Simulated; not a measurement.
# In2Au2S2, r2SCAN: a self-consistent calculation at fixed positions

Program: an electronic-structure code (development build), plane waves with its own PAW datasets. The cell is a known structure type with other elements put in, at an estimated volume. It was generated, and needn't be a real material.

## Input

Lengths are in Å, energies in eV and positions fractional. Keys for the starting density, mixing and convergence are left out.

```yaml
crystal:
  lattice:
    - [3.7811, 0.0, 0.0]
    - [0.0, 3.7811, 0.0]
    - [0.0, 0.0, 8.379168]
  atoms:
    - { symbol: In, position: [0.0, 0.0, 0.0] }
    - { symbol: In, position: [0.5, 0.5, 0.0] }
    - { symbol: Au, position: [0.0, 0.5, 0.277] }
    - { symbol: Au, position: [0.5, 0.0, 0.723] }
    - { symbol: S, position: [0.0, 0.5, 0.622] }
    - { symbol: S, position: [0.5, 0.0, 0.378] }
kpoints:
  mp_grid: { grid: [5, 5, 2], shift: [0.5, 0.5, 0.5] }
magnetization:
  spin_polarized: false
scf:
  occupations: { method: fermi_dirac, width: 0.0189 }
  lower_state_search: "off"
hamiltonian:
  pseudopotentials: { kind: paw }
  xc: r2scan
basis:
  ecutwfc: 500
```

## Result

- Free energy: -39359.4796 eV per cell, -6559.9133 eV per atom (its zero depends on the PAW datasets)
- Energy extrapolated to zero smearing: -39359.4756 eV per cell
- Valence electrons: 76
- k-points at the start of the run: 6
- Spin: not polarised

Electrons near each atom are the smooth valence density's integral over a sphere (radii in Å: In 1.40, Au 1.40, S 1.32). The spheres may overlap, only waves up to 11 Å⁻¹ are summed, and the values aren't ionic charges.

| Atom | Electrons |
|---|---|
| In 1 | 11.70 |
| In 2 | 11.70 |
| Au 3 | 17.71 |
| Au 4 | 17.71 |
| S 5 | 5.06 |
| S 6 | 5.06 |

Long-wave Fourier components of the smooth valence density, as its integral over the cell times exp(-iG·r), in electrons:

| h k l | d, Å | Re | Im |
|---|---|---|---|
| 0 0 1 | 8.379 | 10.0 | 0.00 |
| 0 0 2 | 4.190 | -8.35 | 0.00 |
| 0 1 1 | 3.446 | 0.00 | 21.3 |
| 0 1 -1 | 3.446 | 0.00 | -21.3 |
| 1 0 1 | 3.446 | 0.00 | -21.3 |
| 1 0 -1 | 3.446 | 0.00 | 21.3 |
| 0 1 2 | 2.807 | 0.00 | -2.65 |
| 0 1 -2 | 2.807 | 0.00 | 2.65 |
| 1 0 2 | 2.807 | 0.00 | 2.65 |
| 1 0 -2 | 2.807 | 0.00 | -2.65 |
| 0 0 3 | 2.793 | 27.7 | 0.00 |
| 1 1 0 | 2.674 | -11.6 | 0.00 |
| 1 -1 0 | 2.674 | -11.6 | 0.00 |
| 1 1 1 | 2.547 | 18.7 | 0.00 |

This state isn't known to be the ground state.
